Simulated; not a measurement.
# NaO2Rh, PBE: a self-consistent calculation at fixed positions

Program: an electronic-structure code (development build), plane waves with its own PAW datasets. The cell is strained, with displaced atoms. It was generated, and needn't be a real material.

## Input

Lengths are in Å, energies in eV and positions fractional. Keys for the starting density, mixing and convergence are left out.

```yaml
crystal:
  lattice:
    - [3.143511, 0.034877, 0.094331]
    - [-1.541551, 2.733369, -0.099472]
    - [0.137508, -1.934805, 5.26964]
  atoms:
    - { symbol: Na, position: [0.999274, 0.010562, 0.010046] }
    - { symbol: O, position: [0.20985, 0.448079, 0.696413] }
    - { symbol: O, position: [0.762551, 0.51932, 0.297101] }
    - { symbol: Rh, position: [0.500135, 0.012673, 0.501303] }
kpoints:
  mp_grid: { grid: [7, 7, 4], shift: [0.5, 0.5, 0.0] }
magnetization:
  spin_polarized: false
scf:
  occupations: { method: fermi_dirac }
  lower_state_search: "off"
hamiltonian:
  pseudopotentials: { kind: paw }
  xc: pbe
basis:
  ecutwfc: 420
```

## Result

- Free energy: -9023.5781 eV per cell, -2255.8945 eV per atom (its zero depends on the PAW datasets)
- Energy extrapolated to zero smearing: -9023.5775 eV per cell
- Valence electrons: 38
- k-points at the start of the run: 99
- Spin: not polarised

Electrons near each atom are the smooth valence density's integral over a sphere (radii in Å: Na 1.40, O 0.95, Rh 1.40). The spheres may overlap, only waves up to 11 Å⁻¹ are summed, and the values aren't ionic charges.

| Atom | Electrons |
|---|---|
| Na 1 | 8.48 |
| O 2 | 5.65 |
| O 3 | 5.64 |
| Rh 4 | 16.48 |

Long-wave Fourier components of the smooth valence density, as the integral over the cell of the density times exp(-iG·r), in electrons:

| h k l | d, Å | Re | Im |
|---|---|---|---|
| 0 0 1 | 5.225 | -9.81 | -0.46 |
| 1 0 0 | 2.728 | -2.04 | 0.15 |
| 0 1 -1 | 2.726 | -2.60 | 0.72 |
| 1 -1 0 | 2.628 | -2.72 | -0.30 |
| 0 0 2 | 2.612 | 8.99 | -1.21 |
| 1 -1 1 | 2.609 | 7.84 | 0.68 |
| 1 0 -1 | 2.571 | 7.61 | -0.04 |
| 0 1 0 | 2.562 | 7.68 | -1.94 |
| 0 1 -2 | 2.293 | 20.4 | 0.24 |
| 1 0 1 | 2.290 | 20.2 | 0.26 |
| 1 -1 -1 | 2.152 | 19.1 | 1.17 |
| 1 -1 2 | 2.121 | 1.68 | -0.68 |
| 1 0 -2 | 2.035 | 1.13 | 0.72 |
| 0 1 1 | 2.028 | 1.55 | 0.29 |

This state isn't known to be the ground state.
